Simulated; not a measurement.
# Cs2Pd4F10, a composed functional: a self-consistent calculation at fixed positions

Program: an electronic-structure code (development build), plane waves with its own PAW datasets. The cell is strained, with displaced atoms. It was generated, and needn't be a real material.

## Input

Lengths are in Å, energies in eV and positions fractional. Keys for the starting density, mixing and convergence are left out.

```yaml
crystal:
  lattice:
    - [-3.331596, 3.90893, 5.500218]
    - [6.46549, -0.049444, -0.083172]
    - [3.271611, 3.754877, -5.423571]
  atoms:
    - { symbol: Cs, position: [0.642508, 0.39279, 0.86415] }
    - { symbol: Cs, position: [0.358861, 0.604924, 0.140778] }
    - { symbol: Pd, position: [0.00367, 0.997178, 0.001561] }
    - { symbol: Pd, position: [0.49614, 0.994807, 0.50375] }
    - { symbol: Pd, position: [0.000574, 0.001456, 0.499217] }
    - { symbol: Pd, position: [0.004708, 0.502347, 0.502941] }
    - { symbol: F, position: [0.330706, 0.079887, 0.167501] }
    - { symbol: F, position: [0.667792, 0.924243, 0.830897] }
    - { symbol: F, position: [0.052709, 0.3741, 0.812489] }
    - { symbol: F, position: [0.68922, 0.858652, 0.456977] }
    - { symbol: F, position: [0.955297, 0.131691, 0.193094] }
    - { symbol: F, position: [0.310072, 0.632048, 0.544741] }
    - { symbol: F, position: [0.953113, 0.628344, 0.183129] }
    - { symbol: F, position: [0.315016, 0.140162, 0.541937] }
    - { symbol: F, position: [0.042222, 0.871889, 0.805827] }
    - { symbol: F, position: [0.699443, 0.366618, 0.454292] }
kpoints:
  mp_grid: { grid: [3, 4, 3], shift: [0.5, 0.5, 0.0] }
magnetization:
  spin_polarized: false
scf:
  occupations: { method: fermi_dirac, width: 0.1306 }
  lower_state_search: "off"
hamiltonian:
  pseudopotentials: { kind: paw }
  xc: { exchange: { pbe: 0.15, rpbe: 0.85 }, correlation: pbe }
basis:
  ecutwfc: 420
```

## Result

- Free energy: -47374.1386 eV per cell, -2960.8837 eV per atom (its zero depends on the PAW datasets)
- Energy extrapolated to zero smearing: -47373.8633 eV per cell
- Valence electrons: 160
- k-points at the start of the run: 18
- Spin: not polarised

Electrons near each atom are the smooth valence density's integral over a sphere (radii in Å: Cs 1.40, Pd 1.40, F 0.96). The spheres may overlap, only waves up to 11 Å⁻¹ are summed, and the values aren't ionic charges.

| Atom | Electrons |
|---|---|
| Cs 1 | 6.72 |
| Cs 2 | 6.72 |
| Pd 3 | 17.14 |
| Pd 4 | 17.15 |
| Pd 5 | 17.52 |
| Pd 6 | 17.52 |
| F 7 | 6.68 |
| F 8 | 6.68 |
| F 9 | 6.71 |
| F 10 | 6.69 |
| F 11 | 6.72 |
| F 12 | 6.72 |
| F 13 | 6.71 |
| F 14 | 6.69 |
| F 15 | 6.72 |
| F 16 | 6.71 |

Long-wave Fourier components of the smooth valence density, as its integral over the cell times exp(-iG·r), in electrons:

| h k l | d, Å | Re | Im |
|---|---|---|---|
| 1 0 0 | 6.314 | 32.8 | -1.19 |
| 0 0 1 | 6.200 | -32.4 | 0.33 |
| 1 -1 -1 | 5.614 | 32.6 | -0.59 |
| 0 1 0 | 5.490 | 32.0 | 0.60 |
| 1 0 -1 | 5.418 | 13.8 | 0.76 |
| 1 -1 0 | 4.978 | 0.17 | 0.09 |
| 0 1 1 | 4.904 | -0.54 | -0.37 |
| 1 0 1 | 3.831 | 8.49 | 0.02 |
| 2 -1 -1 | 3.726 | -1.58 | -2.04 |
| 1 -1 -2 | 3.648 | 2.28 | -1.61 |
| 1 1 0 | 3.624 | -2.68 | -0.23 |
| 0 1 -1 | 3.608 | 2.26 | -0.42 |
| 2 0 -1 | 3.292 | -26.8 | -1.62 |
| 1 0 -2 | 3.243 | 25.9 | -0.55 |

This state isn't known to be the ground state.
